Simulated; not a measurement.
# Lu2Co4, r2SCAN: a self-consistent calculation at fixed positions

Program: an electronic-structure code (development build), plane waves with its own PAW datasets. The cell is a slab in vacuum. It was generated, and needn't be a real material.

## Input

Lengths are in Å, energies in eV and positions fractional. Keys for the starting density, mixing and convergence are left out.

```yaml
crystal:
  lattice:
    - [4.819484, 0.0, 0.0]
    - [2.397513, -4.282325, 0.0]
    - [0.0, 0.0, 19.48472376]
  atoms:
    - { symbol: Lu, position: [0.234412, 0.166604, 0.51055395] }
    - { symbol: Lu, position: [0.541826, 0.505286, 0.56376082] }
    - { symbol: Co, position: [0.683245, 0.677934, 0.43895942] }
    - { symbol: Co, position: [0.190716, 0.675731, 0.43623919] }
    - { symbol: Co, position: [0.687324, 0.197582, 0.43931303] }
    - { symbol: Co, position: [0.864455, 0.842409, 0.53439856] }
kpoints:
  mp_grid: { grid: [4, 4, 1], shift: [0.5, 0.0, 0.0] }
magnetization:
  spin_polarized: false
scf:
  occupations: { method: fermi_dirac, width: 0.0323 }
  lower_state_search: "off"
hamiltonian:
  pseudopotentials: { kind: paw }
  xc: r2scan
efield:
  axis: 3
  dipole_correction: true
  amplitude: -0.051
basis:
  ecutwfc: 500
```

## Result

- Free energy: -50007.5554 eV per cell, -8334.5926 eV per atom (its zero depends on the PAW datasets)
- Energy extrapolated to zero smearing: -50007.5388 eV per cell
- Valence electrons: 118
- k-points at the start of the run: 8
- Spin: not polarised

Electrons near each atom are the smooth valence density's integral over a sphere (radii in Å: Lu 1.40, Co 1.39). The spheres may overlap, only waves up to 11 Å⁻¹ are summed, and the values aren't ionic charges.

| Atom | Electrons |
|---|---|
| Lu 1 | 23.10 |
| Lu 2 | 22.96 |
| Co 3 | 16.79 |
| Co 4 | 16.73 |
| Co 5 | 16.77 |
| Co 6 | 16.83 |

Long-wave Fourier components of the smooth valence density, as the integral over the cell of the density times exp(-iG·r), in electrons:

| h k l | d, Å | Re | Im |
|---|---|---|---|
| 0 0 1 | 19.485 | -111 | -4.30 |
| 0 0 2 | 9.742 | 90.5 | 7.41 |
| 0 0 3 | 6.495 | -61.9 | -8.40 |
| 0 0 4 | 4.871 | 30.6 | 6.82 |
| 0 1 0 | 4.282 | -10.1 | 7.56 |
| 1 0 0 | 4.205 | -14.0 | 9.12 |
| 1 1 0 | 4.195 | 9.98 | 5.65 |
| 0 1 1 | 4.183 | 11.1 | -8.46 |
| 0 1 -1 | 4.183 | 5.08 | -4.06 |
| 1 0 1 | 4.111 | 13.8 | -10.7 |
| 1 0 -1 | 4.111 | 10.7 | -4.59 |
| 1 1 1 | 4.101 | -4.21 | -3.87 |
| 1 1 -1 | 4.101 | -11.3 | -6.23 |
| 0 1 2 | 3.920 | -7.84 | 6.33 |

This state isn't known to be the ground state. Spin polarisation was switched off, and a magnetic state may lie much lower.
